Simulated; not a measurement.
# Ag8Ga8O16, a composed functional: a self-consistent calculation at fixed positions

Program: an electronic-structure code (development build), plane waves with its own PAW datasets. The cell is a slab in vacuum. It was generated, and needn't be a real material.

## Input

Lengths are in Å, energies in eV and positions fractional. Keys for the starting density, mixing and convergence are left out.

```yaml
crystal:
  lattice:
    - [5.464629, 0.0, 0.0]
    - [-0.030751, -7.216793, 0.0]
    - [0.0, 0.0, 27.94066758]
  atoms:
    - { symbol: Ag, position: [0.489512, 0.097476, 0.49153906] }
    - { symbol: Ag, position: [0.480691, 0.130373, 0.68284045] }
    - { symbol: Ag, position: [0.023429, 0.853108, 0.30421607] }
    - { symbol: Ag, position: [0.997187, 0.866489, 0.51463047] }
    - { symbol: Ag, position: [0.995105, 0.643024, 0.41950182] }
    - { symbol: Ag, position: [0.023741, 0.60385, 0.61576254] }
    - { symbol: Ag, position: [0.505491, 0.358533, 0.38846924] }
    - { symbol: Ag, position: [0.435104, 0.38585, 0.59077898] }
    - { symbol: Ga, position: [0.969945, 0.134981, 0.41591683] }
    - { symbol: Ga, position: [0.994295, 0.107424, 0.61559905] }
    - { symbol: Ga, position: [0.493622, 0.897116, 0.38728444] }
    - { symbol: Ga, position: [0.527928, 0.88978, 0.58243723] }
    - { symbol: Ga, position: [0.475417, 0.630148, 0.49464205] }
    - { symbol: Ga, position: [0.457084, 0.602418, 0.68766494] }
    - { symbol: Ga, position: [0.99789, 0.351417, 0.31295514] }
    - { symbol: Ga, position: [0.996436, 0.359247, 0.50998574] }
    - { symbol: O, position: [0.939741, 0.15906, 0.47367402] }
    - { symbol: O, position: [0.896071, 0.130633, 0.67882687] }
    - { symbol: O, position: [0.469118, 0.801584, 0.32803698] }
    - { symbol: O, position: [0.418847, 0.824301, 0.52653311] }
    - { symbol: O, position: [0.482217, 0.673192, 0.43513927] }
    - { symbol: O, position: [0.4072, 0.689723, 0.6287399] }
    - { symbol: O, position: [0.930597, 0.302835, 0.38104523] }
    - { symbol: O, position: [0.907059, 0.350242, 0.5684073] }
    - { symbol: O, position: [0.324323, 0.08602, 0.40825573] }
    - { symbol: O, position: [0.309594, 0.104282, 0.6102144] }
    - { symbol: O, position: [0.852749, 0.897967, 0.39959027] }
    - { symbol: O, position: [0.796015, 0.928627, 0.59179377] }
    - { symbol: O, position: [0.859105, 0.604017, 0.49016407] }
    - { symbol: O, position: [0.802201, 0.588987, 0.69578393] }
    - { symbol: O, position: [0.352777, 0.402779, 0.30888099] }
    - { symbol: O, position: [0.325163, 0.442514, 0.504463] }
kpoints:
  mp_grid: { grid: [4, 3, 1], shift: [0.5, 0.0, 0.0] }
magnetization:
  spin_polarized: false
scf:
  occupations: { method: fermi_dirac, width: 0.0218 }
  lower_state_search: "off"
hamiltonian:
  pseudopotentials: { kind: paw }
  xc: { exchange: r2scan, correlation: pbe }
efield:
  axis: 3
  dipole_correction: true
basis:
  ecutwfc: 500
```

## Result

- Free energy: -100221.0799 eV per cell, -3131.9087 eV per atom (its zero depends on the PAW datasets)
- Energy extrapolated to zero smearing: -100221.0667 eV per cell
- Valence electrons: 352
- k-points at the start of the run: 6
- Spin: not polarised

Electrons near each atom are the smooth valence density's integral over a sphere (radii in Å: Ag 1.40, Ga 1.40, O 0.95). The spheres may overlap, only waves up to 11 Å⁻¹ are summed, and the values aren't ionic charges.

| Atom | Electrons |
|---|---|
| Ag 1 | 17.87 |
| Ag 2 | 17.83 |
| Ag 3 | 17.69 |
| Ag 4 | 18.00 |
| Ag 5 | 17.99 |
| Ag 6 | 17.89 |
| Ag 7 | 17.84 |
| Ag 8 | 17.95 |
| Ga 9 | 14.69 |
| Ga 10 | 13.25 |
| Ga 11 | 13.08 |
| Ga 12 | 14.22 |
| Ga 13 | 14.70 |
| Ga 14 | 12.32 |
| Ga 15 | 11.86 |
| Ga 16 | 13.49 |
| O 17 | 5.93 |
| O 18 | 5.54 |
| O 19 | 5.54 |
| O 20 | 5.94 |
| O 21 | 5.77 |
| O 22 | 5.73 |
| O 23 | 5.91 |
| O 24 | 5.74 |
| O 25 | 5.78 |
| O 26 | 5.79 |
| O 27 | 5.72 |
| O 28 | 6.04 |
| O 29 | 5.70 |
| O 30 | 5.45 |
| O 31 | 5.42 |
| O 32 | 5.90 |

Long-wave Fourier components of the smooth valence density, as the integral over the cell of the density times exp(-iG·r), in electrons:

| h k l | d, Å | Re | Im |
|---|---|---|---|
| 0 0 1 | 27.941 | -263 | 2.70 |
| 0 0 2 | 13.970 | 79.1 | -4.79 |
| 0 0 3 | 9.314 | 41.5 | 2.69 |
| 0 1 0 | 7.217 | 3.99 | 1.41 |
| 0 1 1 | 6.987 | 2.04 | -4.80 |
| 0 1 -1 | 6.987 | -9.95 | 1.33 |
| 0 0 4 | 6.985 | -40.7 | 4.89 |
| 0 1 2 | 6.412 | 1.10 | 6.99 |
| 0 1 -2 | 6.412 | 5.99 | 1.41 |
| 0 1 3 | 5.705 | -9.07 | -10.4 |
| 0 1 -3 | 5.705 | 3.93 | -8.40 |
| 0 0 5 | 5.588 | -6.85 | -11.3 |
| 1 0 0 | 5.465 | 0.20 | -10.0 |
| 1 0 1 | 5.363 | -2.44 | -22.8 |

This state isn't known to be the ground state.
